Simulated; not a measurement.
# Ge6ZrCo6, PBE: a self-consistent calculation at fixed positions

Program: an electronic-structure code (development build), plane waves with its own PAW datasets. The cell is strained, with displaced atoms. It was generated, and needn't be a real material.

## Input

Lengths are in Å, energies in eV and positions fractional. Keys for the starting density, mixing and convergence are left out.

```yaml
crystal:
  lattice:
    - [2.57517, 4.464351, 0.012467]
    - [-2.531684, 4.439245, 0.062777]
    - [-0.077617, 0.067022, 8.044073]
  atoms:
    - { symbol: Ge, position: [0.349627, 0.26387, 0.021743] }
    - { symbol: Ge, position: [0.691295, 0.698605, 0.998944] }
    - { symbol: Ge, position: [0.012764, 0.000289, 0.307989] }
    - { symbol: Ge, position: [0.97083, 0.025322, 0.682509] }
    - { symbol: Zr, position: [0.038096, 0.953384, 0.993843] }
    - { symbol: Co, position: [0.50541, 0.497711, 0.262333] }
    - { symbol: Co, position: [0.546862, 0.996564, 0.24653] }
    - { symbol: Co, position: [0.980816, 0.559114, 0.270135] }
    - { symbol: Co, position: [0.976878, 0.514042, 0.728821] }
    - { symbol: Co, position: [0.51029, 0.998256, 0.729197] }
    - { symbol: Co, position: [0.469529, 0.495373, 0.737743] }
    - { symbol: Ge, position: [0.326899, 0.349679, 0.511532] }
    - { symbol: Ge, position: [0.648634, 0.666203, 0.48507] }
kpoints:
  mp_grid: { grid: [4, 4, 3], shift: [0.5, 0.0, 0.5] }
magnetization:
  spin_polarized: false
scf:
  occupations: { method: fermi_dirac }
  lower_state_search: "off"
hamiltonian:
  pseudopotentials: { kind: paw }
  xc: pbe
basis:
  ecutwfc: 420
```

## Result

- Free energy: -60711.7859 eV per cell, -4670.1374 eV per atom (its zero depends on the PAW datasets)
- Energy extrapolated to zero smearing: -60711.6141 eV per cell
- Valence electrons: 198
- k-points at the start of the run: 24
- Spin: not polarised

Electrons near each atom are the smooth valence density's integral over a sphere (radii in Å: Ge 1.40, Zr 1.40, Co 1.39). The spheres may overlap, only waves up to 11 Å⁻¹ are summed, and the values aren't ionic charges.

| Atom | Electrons |
|---|---|
| Ge 1 | 13.28 |
| Ge 2 | 13.23 |
| Ge 3 | 13.14 |
| Ge 4 | 13.12 |
| Zr 5 | 10.23 |
| Co 6 | 16.98 |
| Co 7 | 17.28 |
| Co 8 | 17.13 |
| Co 9 | 16.97 |
| Co 10 | 17.02 |
| Co 11 | 16.94 |
| Ge 12 | 13.31 |
| Ge 13 | 13.29 |

Long-wave Fourier components of the smooth valence density, as its integral over the cell times exp(-iG·r), in electrons:

| h k l | d, Å | Re | Im |
|---|---|---|---|
| 0 0 1 | 8.042 | -7.91 | -2.01 |
| 1 1 0 | 4.451 | -24.6 | 10.3 |
| 1 0 0 | 4.449 | -20.8 | 6.47 |
| 0 1 0 | 4.410 | -14.5 | 7.16 |
| 0 0 2 | 4.021 | -47.9 | -7.22 |
| 1 1 1 | 3.923 | -3.05 | 0.47 |
| 0 1 1 | 3.909 | 16.4 | 0.23 |
| 1 0 -1 | 3.907 | -3.31 | -1.08 |
| 1 0 1 | 3.878 | 4.09 | 0.37 |
| 1 1 -1 | 3.867 | -7.55 | 0.32 |
| 0 1 -1 | 3.826 | 4.85 | 2.09 |
| 0 1 2 | 3.010 | -6.00 | -6.00 |
| 1 1 2 | 3.009 | -1.34 | -2.85 |
| 1 0 -2 | 2.996 | 0.97 | -11.5 |

This state isn't known to be the ground state.
